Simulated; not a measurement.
# PtO4, PBE: a self-consistent calculation at fixed positions

Program: an electronic-structure code (development build), plane waves with its own PAW datasets. The system is an isolated atom, molecule or cluster in a periodic box.

## Input

Lengths are in Å, energies in eV and positions fractional. Keys for the starting density, mixing and convergence are left out.

```yaml
crystal:
  lattice:
    - [10.905669, 0.0, 0.0]
    - [0.0, 10.905669, 0.0]
    - [0.0, 0.0, 10.905669]
  atoms:
    - { symbol: Pt, position: [0.5, 0.5, 0.5], spin: 0.2 }
    - { symbol: O, position: [0.595097582, 0.595097582, 0.595097582], spin: 0.2 }
    - { symbol: O, position: [0.595097582, 0.404902418, 0.404902418], spin: 0.2 }
    - { symbol: O, position: [0.404902418, 0.595097582, 0.404902418], spin: 0.2 }
    - { symbol: O, position: [0.404902418, 0.404902418, 0.595097582], spin: 0.2 }
kpoints:
  mp_grid: { grid: [1, 1, 1], shift: [0.0, 0.0, 0.0] }
magnetization:
  spin_polarized: true
scf:
  occupations: { method: fermi_dirac }
hamiltonian:
  pseudopotentials: { kind: paw }
  xc: pbe
basis:
  ecutwfc: 420
total_charge: 1
```

## Result

- Free energy: -14772.4250 eV per cell, -2954.4850 eV per atom (its zero depends on the PAW datasets)
- Energy extrapolated to zero smearing: -14772.3465 eV per cell
- Valence electrons: 41
- k-points at the start of the run: 1
- Spin: collinear
- Total spin moment of the cell: about 0.9 μB

Electrons near each atom are the smooth valence density's integral over a sphere (radii in Å: Pt 1.40, O 0.95). The spheres may overlap, only waves up to 11 Å⁻¹ are summed, and the values aren't ionic charges. The spin moments are the program's own, from other spheres that don't overlap.

| Atom | Electrons | Spin moment, μB |
|---|---|---|
| Pt 1 | 18.01 | 0.17 |
| O 2 | 5.41 | 0.15 |
| O 3 | 5.41 | 0.15 |
| O 4 | 5.41 | 0.15 |
| O 5 | 5.41 | 0.15 |

Long-wave Fourier components of the smooth valence density, as its integral over the cell times exp(-iG·r), in electrons:

| h k l | d, Å | Re | Im |
|---|---|---|---|
| 0 0 1 | 10.906 | -35.7 | 0.00 |
| 0 1 0 | 10.906 | -35.7 | 0.00 |
| 1 0 0 | 10.906 | -35.7 | 0.00 |
| 0 1 1 | 7.712 | 31.3 | 0.00 |
| 0 1 -1 | 7.712 | 31.3 | 0.00 |
| 1 0 1 | 7.712 | 31.3 | 0.00 |
| 1 0 -1 | 7.712 | 31.3 | 0.00 |
| 1 1 0 | 7.712 | 31.3 | 0.00 |
| 1 -1 0 | 7.712 | 31.3 | 0.00 |
| 1 1 1 | 6.296 | -27.6 | -3.90 |
| 1 1 -1 | 6.296 | -27.6 | 3.90 |
| 1 -1 1 | 6.296 | -27.6 | 3.90 |
| 1 -1 -1 | 6.296 | -27.6 | -3.90 |
| 0 0 2 | 5.453 | 22.5 | 0.00 |

This state isn't known to be the ground state.
